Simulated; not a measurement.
# CH4, PBE: a self-consistent calculation at fixed positions

Program: an electronic-structure code (development build), plane waves with its own PAW datasets. The system is an isolated atom, molecule or cluster in a periodic box.

## Input

Lengths are in Å, energies in eV and positions fractional. Keys for the starting density, mixing and convergence are left out.

```yaml
crystal:
  lattice:
    - [12.405513, 0.0, 0.0]
    - [0.0, 12.417965, 0.0]
    - [0.0, 0.0, 12.2045]
  atoms:
    - { symbol: C, position: [0.499205598, 0.498446736, 0.501768561] }
    - { symbol: H, position: [0.472468716, 0.562347036, 0.554692205] }
    - { symbol: H, position: [0.438092253, 0.459702019, 0.461158002] }
    - { symbol: H, position: [0.561907747, 0.52643322, 0.445307795] }
    - { symbol: H, position: [0.544931914, 0.437652964, 0.554014347] }
kpoints:
  mp_grid: { grid: [1, 1, 1], shift: [0.0, 0.0, 0.0] }
magnetization:
  spin_polarized: false
scf:
  occupations: { method: methfessel_paxton, width: 0.0239 }
  lower_state_search: "off"
hamiltonian:
  pseudopotentials: { kind: paw }
  xc: pbe
basis:
  ecutwfc: 420
```

## Result

- Free energy: -315.5567 eV per cell, -63.1113 eV per atom (its zero depends on the PAW datasets)
- Energy extrapolated to zero smearing: -315.5567 eV per cell
- Valence electrons: 8
- k-points at the start of the run: 1
- Spin: not polarised

Electrons near each atom are the smooth valence density's integral over a sphere (radii in Å: C 1.06, H 0.66). The spheres may overlap, only waves up to 11 Å⁻¹ are summed, and the values aren't ionic charges.

| Atom | Electrons |
|---|---|
| C 1 | 4.63 |
| H 2 | 0.89 |
| H 3 | 0.95 |
| H 4 | 0.86 |
| H 5 | 0.82 |

Long-wave Fourier components of the smooth valence density, as its integral over the cell times exp(-iG·r), in electrons:

| h k l | d, Å | Re | Im |
|---|---|---|---|
| 0 1 0 | 12.418 | -7.59 | -0.12 |
| 1 0 0 | 12.405 | -7.58 | 0.08 |
| 0 0 1 | 12.204 | -7.57 | 0.13 |
| 1 1 0 | 8.776 | 7.21 | 0.03 |
| 1 -1 0 | 8.776 | 7.18 | -0.18 |
| 0 1 1 | 8.704 | 7.19 | 0.02 |
| 0 1 -1 | 8.704 | 7.18 | 0.21 |
| 1 0 1 | 8.700 | 7.19 | -0.21 |
| 1 0 -1 | 8.700 | 7.18 | 0.08 |
| 1 1 1 | 7.125 | -6.84 | 0.15 |
| 1 1 -1 | 7.125 | -6.83 | -0.23 |
| 1 -1 1 | 7.125 | -6.82 | 0.20 |
| 1 -1 -1 | 7.125 | -6.81 | 0.13 |
| 0 2 0 | 6.209 | 6.48 | 0.21 |

This state isn't known to be the ground state.
